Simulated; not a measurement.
# Ti2Ru2, a composed functional: a self-consistent calculation at fixed positions

Program: an electronic-structure code (development build), plane waves with its own PAW datasets. The cell is strained, with displaced atoms. It was generated, and needn't be a real material.

## Input

Lengths are in Å, energies in eV and positions fractional. Keys for the starting density, mixing and convergence are left out.

```yaml
crystal:
  lattice:
    - [3.058497, -0.023719, -3.075927]
    - [-0.026203, 3.085755, -0.002485]
    - [3.161894, -0.028688, 3.179324]
  atoms:
    - { symbol: Ti, position: [0.013942, 0.472053, 0.499558] }
    - { symbol: Ti, position: [0.4852, 0.53906, 0.0347] }
    - { symbol: Ru, position: [0.03029, 0.945042, 0.954247] }
    - { symbol: Ru, position: [0.544487, 0.094833, 0.511485] }
kpoints:
  mp_grid: { grid: [4, 6, 4], shift: [0.0, 0.5, 0.0] }
magnetization:
  spin_polarized: false
scf:
  occupations: { method: fermi_dirac }
  lower_state_search: "off"
hamiltonian:
  pseudopotentials: { kind: paw }
  xc:
    exchange: { pbe: { weight: 1.0, kappa: 0.996, mu: 0.1204 } }
    correlation: pbe
basis:
  ecutwfc: 420
```

## Result

- Free energy: -16555.0331 eV per cell, -4138.7583 eV per atom (its zero depends on the PAW datasets)
- Energy extrapolated to zero smearing: -16555.0005 eV per cell
- Valence electrons: 56
- k-points at the start of the run: 48
- Spin: not polarised

Electrons near each atom are the smooth valence density's integral over a sphere (radii in Å: Ti 1.40, Ru 1.40). The spheres may overlap, only waves up to 11 Å⁻¹ are summed, and the values aren't ionic charges.

| Atom | Electrons |
|---|---|
| Ti 1 | 11.31 |
| Ti 2 | 11.22 |
| Ru 3 | 15.32 |
| Ru 4 | 15.32 |

Long-wave Fourier components of the smooth valence density, as its integral over the cell times exp(-iG·r), in electrons:

| h k l | d, Å | Re | Im |
|---|---|---|---|
| 0 0 1 | 4.484 | -0.72 | 2.46 |
| 1 0 0 | 4.337 | 0.27 | -0.59 |
| 1 0 -1 | 3.126 | 4.04 | -8.39 |
| 1 0 1 | 3.109 | 4.43 | -0.91 |
| 0 1 0 | 3.085 | 2.91 | -1.71 |
| 0 1 -1 | 2.557 | 1.03 | 5.89 |
| 1 -1 0 | 2.527 | -0.92 | -2.94 |
| 0 1 1 | 2.526 | 0.72 | 13.7 |
| 1 1 0 | 2.501 | 2.76 | 5.85 |
| 0 0 2 | 2.242 | 23.0 | 0.46 |
| 1 -1 1 | 2.209 | 23.5 | -0.78 |
| 1 1 -1 | 2.197 | 21.9 | -4.86 |
| 1 -1 -1 | 2.195 | 20.3 | -0.93 |
| 1 1 1 | 2.172 | 19.9 | -3.93 |

This state isn't known to be the ground state.
